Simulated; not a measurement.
# Bi2O2Lu2, PBE: a self-consistent calculation at fixed positions

Program: an electronic-structure code (development build), plane waves with its own PAW datasets. The cell is a known structure type with other elements put in, then strained and with its atoms displaced. It was generated, and needn't be a real material.

## Input

Lengths are in Å, energies in eV and positions fractional. Keys for the starting density, mixing and convergence are left out.

```yaml
crystal:
  lattice:
    - [3.817997, -0.094738, -0.080627]
    - [-0.094738, 3.748421, 0.120269]
    - [-0.166807, 0.248822, 8.291276]
  atoms:
    - { symbol: Bi, position: [0.968597, 0.498317, 0.153825] }
    - { symbol: Bi, position: [0.494227, 0.983327, 0.847849] }
    - { symbol: O, position: [0.016641, 0.027877, 0.002327] }
    - { symbol: O, position: [0.481732, 0.492951, 0.992638] }
    - { symbol: Lu, position: [0.016561, 0.496563, 0.649465] }
    - { symbol: Lu, position: [0.505658, 0.988112, 0.337257] }
kpoints:
  mp_grid: { grid: [5, 5, 2], shift: [0.5, 0.0, 0.5] }
magnetization:
  spin_polarized: false
scf:
  occupations: { method: fermi_dirac }
  lower_state_search: "off"
hamiltonian:
  pseudopotentials: { kind: paw }
  xc: pbe
basis:
  ecutwfc: 420
```

## Result

- Free energy: -55387.8039 eV per cell, -9231.3007 eV per atom (its zero depends on the PAW datasets)
- Energy extrapolated to zero smearing: -55387.7118 eV per cell
- Valence electrons: 92
- k-points at the start of the run: 25
- Spin: not polarised

Electrons near each atom are the smooth valence density's integral over a sphere (radii in Å: Bi 1.40, O 0.95, Lu 1.40). The spheres may overlap, only waves up to 11 Å⁻¹ are summed, and the values aren't ionic charges.

| Atom | Electrons |
|---|---|
| Bi 1 | 13.00 |
| Bi 2 | 13.00 |
| O 3 | 5.67 |
| O 4 | 5.69 |
| Lu 5 | 22.85 |
| Lu 6 | 22.89 |

Long-wave Fourier components of the smooth valence density, as its integral over the cell times exp(-iG·r), in electrons:

| h k l | d, Å | Re | Im |
|---|---|---|---|
| 0 0 1 | 8.274 | 0.89 | -1.00 |
| 0 0 2 | 4.137 | -12.1 | -0.86 |
| 1 0 0 | 3.812 | -0.27 | -0.85 |
| 0 1 0 | 3.740 | -0.17 | 0.82 |
| 1 0 -1 | 3.515 | -5.29 | -15.1 |
| 0 1 1 | 3.488 | 1.92 | -17.1 |
| 1 0 1 | 3.412 | 2.47 | 16.1 |
| 0 1 -1 | 3.333 | 0.61 | 14.9 |
| 0 1 2 | 2.862 | -4.68 | 42.5 |
| 1 0 -2 | 2.859 | 3.06 | 43.8 |
| 0 0 3 | 2.758 | 26.3 | 4.64 |
| 1 0 2 | 2.751 | 1.91 | -44.7 |
| 1 -1 0 | 2.736 | -37.6 | 3.55 |
| 0 1 -2 | 2.694 | -0.24 | -43.6 |

This state isn't known to be the ground state.
